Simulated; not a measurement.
# H4Cr2, PBE: a self-consistent calculation at fixed positions

Program: an electronic-structure code (development build), plane waves with its own PAW datasets. The cell matches entry 4124683 of the Crystallography Open Database, at 1.050 times its volume per atom.

## Input

Lengths are in Å, energies in eV and positions fractional. Keys for the starting density, mixing and convergence are left out.

```yaml
crystal:
  lattice:
    - [0.0, 1.961743, 1.961743]
    - [1.961743, 0.0, 1.961743]
    - [3.923486, 3.923486, 0.0]
  atoms:
    - { symbol: H, position: [0.25, 0.25, 0.125] }
    - { symbol: H, position: [0.25, 0.25, 0.625] }
    - { symbol: H, position: [0.75, 0.75, 0.375] }
    - { symbol: H, position: [0.75, 0.75, 0.875] }
    - { symbol: Cr, position: [0.0, 0.0, 0.0] }
    - { symbol: Cr, position: [0.0, 0.0, 0.5] }
kpoints:
  mp_grid: { grid: [8, 8, 4], shift: [0.0, 0.0, 0.0] }
magnetization:
  spin_polarized: false
scf:
  occupations: { method: fermi_dirac }
hamiltonian:
  pseudopotentials: { kind: paw }
  xc: pbe
basis:
  ecutwfc: 420
```

## Result

- Free energy: -6818.2856 eV per cell, -1136.3809 eV per atom (its zero depends on the PAW datasets)
- Energy extrapolated to zero smearing: -6818.2397 eV per cell
- Valence electrons: 32
- k-points at the start of the run: 35
- Spin: not polarised

Electrons near each atom are the smooth valence density's integral over a sphere (radii in Å: H 0.66, Cr 1.40). The spheres may overlap, only waves up to 11 Å⁻¹ are summed, and the values aren't ionic charges.

| Atom | Electrons |
|---|---|
| H 1 | 0.84 |
| H 2 | 0.84 |
| H 3 | 0.84 |
| H 4 | 0.84 |
| Cr 5 | 14.48 |
| Cr 6 | 14.48 |

Long-wave Fourier components of the smooth valence density, as its integral over the cell times exp(-iG·r), in electrons:

| h k l | d, Å | Re | Im |
|---|---|---|---|
| 0 0 2 | 2.265 | 15.0 | 0.00 |
| 0 1 0 | 2.265 | 15.0 | 0.00 |
| 1 0 0 | 2.265 | 15.0 | 0.00 |
| 1 1 2 | 2.265 | 15.0 | 0.00 |
| 0 1 2 | 1.962 | 11.2 | 0.00 |
| 1 0 2 | 1.962 | 11.2 | 0.00 |
| 1 1 0 | 1.962 | 11.2 | 0.00 |
| 0 1 -2 | 1.387 | 8.71 | 0.00 |
| 1 0 -2 | 1.387 | 8.71 | 0.00 |
| 1 1 4 | 1.387 | 8.71 | 0.00 |
| 1 2 2 | 1.387 | 8.71 | 0.00 |
| 1 -1 0 | 1.387 | 8.71 | 0.00 |
| 2 1 2 | 1.387 | 8.71 | 0.00 |
| 0 1 4 | 1.183 | 5.45 | 0.00 |

This state isn't known to be the ground state.
